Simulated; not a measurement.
# LuBi2O4Br, LDA with spin-orbit coupling: a self-consistent calculation at fixed positions

Program: an electronic-structure code (development build), plane waves with its own PAW datasets. The cell is strained, with displaced atoms. It was generated, and needn't be a real material.

## Input

Lengths are in Å, energies in eV and positions fractional. Keys for the starting density, mixing and convergence are left out.

```yaml
crystal:
  lattice:
    - [3.854667, -0.086853, -0.105453]
    - [-0.086853, 3.810283, 0.084383]
    - [-0.250399, 0.200368, 9.219398]
  atoms:
    - { symbol: Lu, position: [0.969119, 0.967892, 0.003723] }
    - { symbol: Bi, position: [0.473586, 0.50061, 0.726747] }
    - { symbol: Bi, position: [0.501516, 0.489816, 0.27108] }
    - { symbol: O, position: [0.503434, 0.972146, 0.853942] }
    - { symbol: O, position: [0.046175, 0.578652, 0.852377] }
    - { symbol: O, position: [0.493665, 0.938647, 0.166615] }
    - { symbol: O, position: [0.041553, 0.504272, 0.161322] }
    - { symbol: Br, position: [0.041724, 0.079212, 0.50823] }
kpoints:
  mp_grid: { grid: [5, 5, 2], shift: [0.5, 0.0, 0.5] }
magnetization:
  noncollinear: true
  spin_orbit: true
scf:
  occupations: { method: fermi_dirac, width: 0.0193 }
hamiltonian:
  pseudopotentials: { kind: paw_fr }
  xc: lda
basis:
  ecutwfc: 420
```

## Result

- Free energy: -43679.3767 eV per cell, -5459.9221 eV per atom (its zero depends on the PAW datasets)
- Energy extrapolated to zero smearing: -43679.3767 eV per cell
- Valence electrons: 86
- k-points at the start of the run: 25
- Spin: spinor wavefunctions, with every site's spin moment under 0.01 μB

Electrons near each atom are the smooth valence density's integral over a sphere (radii in Å: Lu 1.40, Bi 1.40, O 0.95, Br 1.40). The spheres may overlap, only waves up to 11 Å⁻¹ are summed, and the values aren't ionic charges.

| Atom | Electrons |
|---|---|
| Lu 1 | 23.01 |
| Bi 2 | 12.83 |
| Bi 3 | 13.19 |
| O 4 | 5.67 |
| O 5 | 5.68 |
| O 6 | 5.76 |
| O 7 | 5.73 |
| Br 8 | 6.07 |

Long-wave Fourier components of the smooth valence density, as its integral over the cell times exp(-iG·r), in electrons:

| h k l | d, Å | Re | Im |
|---|---|---|---|
| 0 0 1 | 9.203 | 26.5 | -0.95 |
| 0 0 2 | 4.601 | -3.47 | -0.86 |
| 1 0 0 | 3.848 | 3.35 | -1.64 |
| 0 1 0 | 3.805 | 3.42 | 6.64 |
| 1 0 -1 | 3.619 | 15.9 | 3.25 |
| 0 1 1 | 3.570 | 16.5 | 8.98 |
| 1 0 1 | 3.485 | 18.7 | 3.14 |
| 0 1 -1 | 3.465 | 18.9 | 8.12 |
| 0 0 3 | 3.068 | 3.39 | 2.27 |
| 1 0 -2 | 3.032 | 35.7 | 5.75 |
| 0 1 2 | 2.995 | 33.2 | 0.90 |
| 1 0 2 | 2.878 | 33.2 | 3.35 |
| 0 1 -2 | 2.873 | 33.9 | 0.91 |
| 1 -1 0 | 2.766 | 16.4 | 3.44 |

This state isn't known to be the ground state.
